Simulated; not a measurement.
# I2Au2S4Cs2, r2SCAN: a self-consistent calculation at fixed positions

Program: an electronic-structure code (development build), plane waves with its own PAW datasets. The cell is a known structure type with other elements put in, then strained and with its atoms displaced. It was generated, and needn't be a real material.

## Input

Lengths are in Å, energies in eV and positions fractional. Keys for the starting density, mixing and convergence are left out.

```yaml
crystal:
  lattice:
    - [7.00529, 0.179419, -0.049946]
    - [3.31112, -7.140403, -0.28753]
    - [0.045801, -0.225547, -6.5141]
  atoms:
    - { symbol: I, position: [0.741691, 0.971028, 0.491205] }
    - { symbol: I, position: [0.237668, 0.002732, 0.471936] }
    - { symbol: Au, position: [0.491223, 0.99715, 0.999926] }
    - { symbol: Au, position: [0.012114, 0.975657, 0.990191] }
    - { symbol: S, position: [0.597931, 0.785602, 0.702085] }
    - { symbol: S, position: [0.891358, 0.223009, 0.683924] }
    - { symbol: S, position: [0.403571, 0.218827, 0.283466] }
    - { symbol: S, position: [0.091261, 0.787515, 0.300233] }
    - { symbol: Cs, position: [0.249535, 0.511784, 0.771811] }
    - { symbol: Cs, position: [0.756853, 0.492162, 0.217919] }
kpoints:
  mp_grid: { grid: [3, 3, 3], shift: [0.5, 0.5, 0.0] }
magnetization:
  spin_polarized: false
scf:
  occupations: { method: gaussian, width: 0.0269 }
  lower_state_search: "off"
hamiltonian:
  pseudopotentials: { kind: paw }
  xc: r2scan
basis:
  ecutwfc: 500
```

## Result

- Free energy: -56376.6436 eV per cell, -5637.6644 eV per atom (its zero depends on the PAW datasets)
- Energy extrapolated to zero smearing: -56376.6423 eV per cell
- Valence electrons: 114
- k-points at the start of the run: 14
- Spin: not polarised

Electrons near each atom are the smooth valence density's integral over a sphere (radii in Å: I 1.40, Au 1.40, S 1.32, Cs 1.40). The spheres may overlap, only waves up to 11 Å⁻¹ are summed, and the values aren't ionic charges.

| Atom | Electrons |
|---|---|
| I 1 | 15.08 |
| I 2 | 15.05 |
| Au 3 | 17.71 |
| Au 4 | 17.76 |
| S 5 | 5.25 |
| S 6 | 5.17 |
| S 7 | 5.22 |
| S 8 | 5.30 |
| Cs 9 | 6.67 |
| Cs 10 | 6.67 |

Long-wave Fourier components of the smooth valence density, as its integral over the cell times exp(-iG·r), in electrons:

| h k l | d, Å | Re | Im |
|---|---|---|---|
| 0 1 0 | 7.209 | 54.8 | 5.41 |
| 0 0 1 | 6.501 | 0.61 | -2.56 |
| 1 0 0 | 6.430 | 0.61 | -1.70 |
| 1 1 0 | 6.168 | -1.94 | -0.14 |
| 0 1 1 | 5.009 | 0.61 | -1.92 |
| 0 1 -1 | 4.665 | 2.56 | 2.87 |
| 1 0 -1 | 4.609 | -0.58 | -2.91 |
| 1 1 1 | 4.580 | 0.35 | 1.78 |
| 1 0 1 | 4.535 | -1.51 | -1.94 |
| 1 1 -1 | 4.376 | 2.66 | -0.99 |
| 1 -1 0 | 4.063 | 1.39 | -4.11 |
| 1 2 0 | 3.867 | -5.61 | 0.72 |
| 0 2 0 | 3.605 | 44.1 | 8.80 |
| 1 -1 -1 | 3.526 | 17.6 | -4.33 |

This state isn't known to be the ground state.
